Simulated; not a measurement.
# As4Ti4, r2SCAN +U: a self-consistent calculation at fixed positions

Program: an electronic-structure code (development build), plane waves with its own PAW datasets. The cell is strained, with displaced atoms. It was generated, and needn't be a real material.

## Input

Lengths are in Å, energies in eV and positions fractional. Keys for the starting density, mixing and convergence are left out.

```yaml
crystal:
  lattice:
    - [1.890677, 3.2574, -0.022633]
    - [-1.882082, 3.252438, -0.026378]
    - [0.012621, -0.095355, 12.710612]
  atoms:
    - { symbol: As, position: [0.043316, 0.9002, 0.997134] }
    - { symbol: As, position: [0.014956, 0.980517, 0.515496] }
    - { symbol: As, position: [0.275119, 0.407918, 0.762437] }
    - { symbol: As, position: [0.645981, 0.616441, 0.245238] }
    - { symbol: Ti, position: [0.262487, 0.432676, 0.126356] }
    - { symbol: Ti, position: [0.644249, 0.721758, 0.623358] }
    - { symbol: Ti, position: [0.367088, 0.33148, 0.397799] }
    - { symbol: Ti, position: [0.649644, 0.730057, 0.871925] }
kpoints:
  mp_grid: { grid: [6, 6, 2], shift: [0.0, 0.0, 0.5] }
magnetization:
  spin_polarized: false
scf:
  occupations: { method: fermi_dirac }
  lower_state_search: "off"
hamiltonian:
  pseudopotentials: { kind: paw }
  xc: r2scan
  hubbard: { projectors: atomic, sites: [{ species: Ti, l: d, u_eff: 5.56 }] }
basis:
  ecutwfc: 500
```

## Result

- Free energy: -29458.3274 eV per cell, -3682.2909 eV per atom (its zero depends on the PAW datasets)
- Energy extrapolated to zero smearing: -29458.2784 eV per cell
- Valence electrons: 108
- k-points at the start of the run: 36
- Spin: not polarised

Electrons near each atom are the smooth valence density's integral over a sphere (radii in Å: As 1.40, Ti 1.40). The spheres may overlap, only waves up to 11 Å⁻¹ are summed, and the values aren't ionic charges.

| Atom | Electrons |
|---|---|
| As 1 | 14.50 |
| As 2 | 14.54 |
| As 3 | 14.38 |
| As 4 | 14.30 |
| Ti 5 | 10.96 |
| Ti 6 | 10.85 |
| Ti 7 | 10.65 |
| Ti 8 | 10.88 |

Eigenvalues of the Hubbard occupation matrices (for one spin):

- Ti 5 3d: 0.10 0.16 0.22 0.60 0.72
- Ti 6 3d: 0.10 0.12 0.30 0.49 0.83
- Ti 7 3d: 0.09 0.11 0.12 0.59 0.75
- Ti 8 3d: 0.13 0.14 0.21 0.65 0.67

Long-wave Fourier components of the smooth valence density, as its integral over the cell times exp(-iG·r), in electrons:

| h k l | d, Å | Re | Im |
|---|---|---|---|
| 0 0 1 | 12.710 | 0.23 | 2.92 |
| 0 0 2 | 6.355 | 2.46 | -1.32 |
| 0 0 3 | 4.237 | -7.38 | 2.41 |
| 1 0 0 | 3.268 | -2.33 | -7.01 |
| 0 1 0 | 3.260 | -10.8 | 14.3 |
| 1 1 0 | 3.255 | -0.34 | 6.59 |
| 0 0 4 | 3.177 | 11.9 | -1.80 |
| 1 0 -1 | 3.169 | 1.90 | -6.18 |
| 0 1 -1 | 3.165 | -0.15 | 1.89 |
| 1 1 -1 | 3.164 | 2.00 | 10.1 |
| 1 0 1 | 3.160 | 4.77 | -0.46 |
| 0 1 1 | 3.151 | -8.68 | 13.4 |
| 1 1 1 | 3.142 | -3.96 | -3.03 |
| 1 1 -2 | 2.915 | 25.8 | 8.91 |

A later search on this cell and these settings reached a state 1.3 meV per atom lower, so the state above isn't the ground state.
